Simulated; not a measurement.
# Cd2Au2Se4Rb2, r2SCAN: a self-consistent calculation at fixed positions

Program: an electronic-structure code (development build), plane waves with its own PAW datasets. The cell is a known structure type with other elements put in, then strained and with its atoms displaced. It was generated, and needn't be a real material.

## Input

Lengths are in Å, energies in eV and positions fractional. Keys for the starting density, mixing and convergence are left out.

```yaml
crystal:
  lattice:
    - [6.792347, -0.001991, 0.0039]
    - [3.398298, -7.249017, 0.009961]
    - [-0.003576, 0.006882, -6.234425]
  atoms:
    - { symbol: Cd, position: [0.706045, 0.032472, 0.526367] }
    - { symbol: Cd, position: [0.255224, 0.99345, 0.47491] }
    - { symbol: Au, position: [0.504974, 0.00298, 0.980623] }
    - { symbol: Au, position: [0.998937, 0.991154, 0.976522] }
    - { symbol: Se, position: [0.587268, 0.826457, 0.720665] }
    - { symbol: Se, position: [0.911878, 0.195356, 0.680686] }
    - { symbol: Se, position: [0.394618, 0.210853, 0.288619] }
    - { symbol: Se, position: [0.152858, 0.740144, 0.34257] }
    - { symbol: Rb, position: [0.234832, 0.511312, 0.824956] }
    - { symbol: Rb, position: [0.728116, 0.513848, 0.241666] }
kpoints:
  mp_grid: { grid: [3, 3, 3], shift: [0.5, 0.0, 0.5] }
magnetization:
  spin_polarized: false
scf:
  occupations: { method: fermi_dirac, width: 0.1305 }
  lower_state_search: "off"
hamiltonian:
  pseudopotentials: { kind: paw }
  xc: r2scan
basis:
  ecutwfc: 500
```

## Result

- Free energy: -71337.2259 eV per cell, -7133.7226 eV per atom (its zero depends on the PAW datasets)
- Energy extrapolated to zero smearing: -71337.2257 eV per cell
- Valence electrons: 160
- k-points at the start of the run: 14
- Spin: not polarised

Electrons near each atom are the smooth valence density's integral over a sphere (radii in Å: Cd 1.40, Au 1.40, Se 1.40, Rb 1.40). The spheres may overlap, only waves up to 11 Å⁻¹ are summed, and the values aren't ionic charges.

| Atom | Electrons |
|---|---|
| Cd 1 | 18.92 |
| Cd 2 | 18.90 |
| Au 3 | 18.29 |
| Au 4 | 17.78 |
| Se 5 | 15.81 |
| Se 6 | 15.26 |
| Se 7 | 15.23 |
| Se 8 | 14.99 |
| Rb 9 | 7.44 |
| Rb 10 | 7.43 |

Long-wave Fourier components of the smooth valence density, as its integral over the cell times exp(-iG·r), in electrons:

| h k l | d, Å | Re | Im |
|---|---|---|---|
| 0 1 0 | 7.248 | 70.8 | -1.44 |
| 0 0 1 | 6.234 | -18.7 | 5.04 |
| 1 1 0 | 6.152 | -2.07 | 3.35 |
| 1 0 0 | 6.149 | -8.87 | -5.79 |
| 0 1 -1 | 4.732 | -7.48 | -10.4 |
| 0 1 1 | 4.721 | -9.41 | 15.0 |
| 1 1 -1 | 4.383 | -16.9 | 2.96 |
| 1 0 -1 | 4.378 | 25.0 | -1.44 |
| 1 0 1 | 4.378 | -23.5 | 6.51 |
| 1 1 1 | 4.375 | 7.89 | 1.75 |
| 1 2 0 | 3.938 | -4.01 | -1.09 |
| 1 -1 0 | 3.936 | -15.5 | 4.63 |
| 0 2 0 | 3.624 | 26.4 | -10.3 |
| 2 1 0 | 3.396 | 53.6 | -8.11 |

This state isn't known to be the ground state.
